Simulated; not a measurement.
# BaGaHSnLi4Ir2In2, a composed functional: a self-consistent calculation at fixed positions

Program: an electronic-structure code (development build), plane waves with its own PAW datasets. The cell is a stack of two films. It was generated, and needn't be a real material.

## Input

Lengths are in Å, energies in eV and positions fractional. Keys for the starting density, mixing and convergence are left out.

```yaml
crystal:
  lattice:
    - [4.709236, -0.008999, -0.03773]
    - [-2.362412, 4.078739, 0.02589]
    - [-0.113128, 0.024322, 13.980659]
  atoms:
    - { symbol: Ba, position: [0.113944, 0.974845, 0.288609] }
    - { symbol: Ga, position: [0.801902, 0.344576, 0.130368] }
    - { symbol: H, position: [0.748181, 0.28936, 0.245656] }
    - { symbol: Sn, position: [0.462716, 0.644005, 0.080858] }
    - { symbol: Li, position: [0.335384, 0.302067, 0.522913] }
    - { symbol: Li, position: [0.065106, 0.688507, 0.798512] }
    - { symbol: Li, position: [0.757957, 0.014785, 0.665086] }
    - { symbol: Li, position: [0.403671, 0.379306, 0.940941] }
    - { symbol: Ir, position: [0.708581, 0.011353, 0.451627] }
    - { symbol: Ir, position: [0.40759, 0.321482, 0.73154] }
    - { symbol: In, position: [0.071706, 0.634257, 0.595568] }
    - { symbol: In, position: [0.729728, 0.99644, 0.862088] }
kpoints:
  mp_grid: { grid: [5, 5, 2], shift: [0.0, 0.5, 0.5] }
magnetization:
  spin_polarized: false
scf:
  occupations: { method: cold, width: 0.0794 }
  lower_state_search: "off"
hamiltonian:
  pseudopotentials: { kind: paw }
  xc:
    exchange: { pbe: { weight: 1.0, kappa: 0.862, mu: 0.2036 } }
    correlation: { pbe: { weight: 1.0, beta: 0.0647 } }
basis:
  ecutwfc: 420
```

## Result

- Free energy: -51558.4844 eV per cell, -4296.5404 eV per atom (its zero depends on the PAW datasets)
- Energy extrapolated to zero smearing: -51558.4844 eV per cell
- Valence electrons: 110
- k-points at the start of the run: 25
- Spin: not polarised

Electrons near each atom are the smooth valence density's integral over a sphere (radii in Å: Ba 1.40, Ga 1.40, H 0.66, Sn 1.40, Li 1.40, Ir 1.40, In 1.40). The spheres may overlap, only waves up to 11 Å⁻¹ are summed, and the values aren't ionic charges.

| Atom | Electrons |
|---|---|
| Ba 1 | 7.37 |
| Ga 2 | 12.09 |
| H 3 | 0.67 |
| Sn 4 | 12.31 |
| Li 5 | 2.73 |
| Li 6 | 2.75 |
| Li 7 | 2.79 |
| Li 8 | 2.90 |
| Ir 9 | 15.65 |
| Ir 10 | 15.62 |
| In 11 | 11.31 |
| In 12 | 11.36 |

Long-wave Fourier components of the smooth valence density, as its integral over the cell times exp(-iG·r), in electrons:

| h k l | d, Å | Re | Im |
|---|---|---|---|
| 0 0 1 | 13.979 | -2.46 | 8.97 |
| 0 0 2 | 6.990 | -1.12 | -12.8 |
| 0 0 3 | 4.660 | -14.7 | -19.4 |
| 1 -1 0 | 4.084 | -3.52 | 13.3 |
| 0 1 0 | 4.074 | 2.28 | -7.45 |
| 1 0 0 | 4.070 | -9.93 | 13.7 |
| 1 -1 -1 | 3.937 | 1.50 | -4.70 |
| 1 0 -1 | 3.921 | -19.5 | 9.14 |
| 0 1 1 | 3.915 | -9.40 | -3.77 |
| 0 1 -1 | 3.908 | -16.2 | 1.35 |
| 1 -1 1 | 3.903 | 7.55 | 12.6 |
| 1 0 1 | 3.895 | -1.54 | -2.42 |
| 1 -1 -2 | 3.550 | 0.40 | 9.96 |
| 1 0 -2 | 3.536 | 6.47 | 11.2 |

This state isn't known to be the ground state.
